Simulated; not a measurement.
# Zr4Cu2S7, a composed functional: a self-consistent calculation at fixed positions

Program: an electronic-structure code (development build), plane waves with its own PAW datasets. The cell is a crystal's, with a point defect. It was generated, and needn't be a real material.

## Input

Lengths are in Å, energies in eV and positions fractional. Keys for the starting density, mixing and convergence are left out.

```yaml
crystal:
  lattice:
    - [0.020661, 5.153277, 5.174056]
    - [5.192247, 0.006509, 5.188208]
    - [5.178781, 5.153962, 0.019975]
  atoms:
    - { symbol: Zr, position: [0.634521, 0.597297, 0.643959] }
    - { symbol: Zr, position: [0.127068, 0.619732, 0.624586] }
    - { symbol: Zr, position: [0.648331, 0.621078, 0.161877] }
    - { symbol: Zr, position: [0.616054, 0.110494, 0.657022] }
    - { symbol: Cu, position: [0.025718, 0.977994, 0.014854] }
    - { symbol: Cu, position: [0.237228, 0.247498, 0.273586] }
    - { symbol: S, position: [0.360635, 0.871573, 0.906066] }
    - { symbol: S, position: [0.369426, 0.395768, 0.882488] }
    - { symbol: S, position: [0.889325, 0.37795, 0.866997] }
    - { symbol: S, position: [0.869821, 0.378575, 0.356692] }
    - { symbol: S, position: [0.882767, 0.862222, 0.885898] }
    - { symbol: S, position: [0.35333, 0.879426, 0.380385] }
    - { symbol: S, position: [0.875462, 0.896372, 0.368003] }
kpoints:
  mp_grid: { grid: [3, 3, 3], shift: [0.5, 0.0, 0.5] }
magnetization:
  spin_polarized: false
scf:
  occupations: { method: fermi_dirac }
  lower_state_search: "off"
hamiltonian:
  pseudopotentials: { kind: paw }
  xc: { exchange: { rpbe: 0.17, slater: 0.83 }, correlation: pbe }
basis:
  ecutwfc: 420
```

## Result

- Free energy: -35368.0808 eV per cell, -2720.6216 eV per atom (its zero depends on the PAW datasets)
- Energy extrapolated to zero smearing: -35367.9732 eV per cell
- Valence electrons: 128
- k-points at the start of the run: 14
- Spin: not polarised

Electrons near each atom are the smooth valence density's integral over a sphere (radii in Å: Zr 1.40, Cu 1.40, S 1.32). The spheres may overlap, only waves up to 11 Å⁻¹ are summed, and the values aren't ionic charges.

| Atom | Electrons |
|---|---|
| Zr 1 | 10.04 |
| Zr 2 | 10.06 |
| Zr 3 | 10.31 |
| Zr 4 | 9.97 |
| Cu 5 | 19.18 |
| Cu 6 | 18.62 |
| S 7 | 5.57 |
| S 8 | 5.44 |
| S 9 | 5.43 |
| S 10 | 5.68 |
| S 11 | 5.44 |
| S 12 | 5.44 |
| S 13 | 5.45 |

Long-wave Fourier components of the smooth valence density, as its integral over the cell times exp(-iG·r), in electrons:

| h k l | d, Å | Re | Im |
|---|---|---|---|
| 1 1 1 | 5.983 | -1.77 | 7.32 |
| 0 1 0 | 5.973 | 6.19 | 1.37 |
| 0 0 1 | 5.952 | 6.57 | -2.70 |
| 1 0 0 | 5.951 | 10.8 | -3.66 |
| 0 1 1 | 5.175 | 2.81 | -1.74 |
| 1 1 0 | 5.171 | 0.00 | -6.57 |
| 1 0 1 | 5.150 | 0.62 | -8.05 |
| 1 2 1 | 3.670 | 34.4 | -5.35 |
| 1 1 2 | 3.653 | 35.0 | -1.97 |
| 2 1 1 | 3.651 | 33.2 | -7.73 |
| 1 -1 0 | 3.648 | 26.9 | -6.15 |
| 0 1 -1 | 3.647 | 27.4 | 6.43 |
| 1 0 -1 | 3.646 | 27.2 | 3.53 |
| 1 2 2 | 3.126 | 15.8 | -29.7 |

This state isn't known to be the ground state.
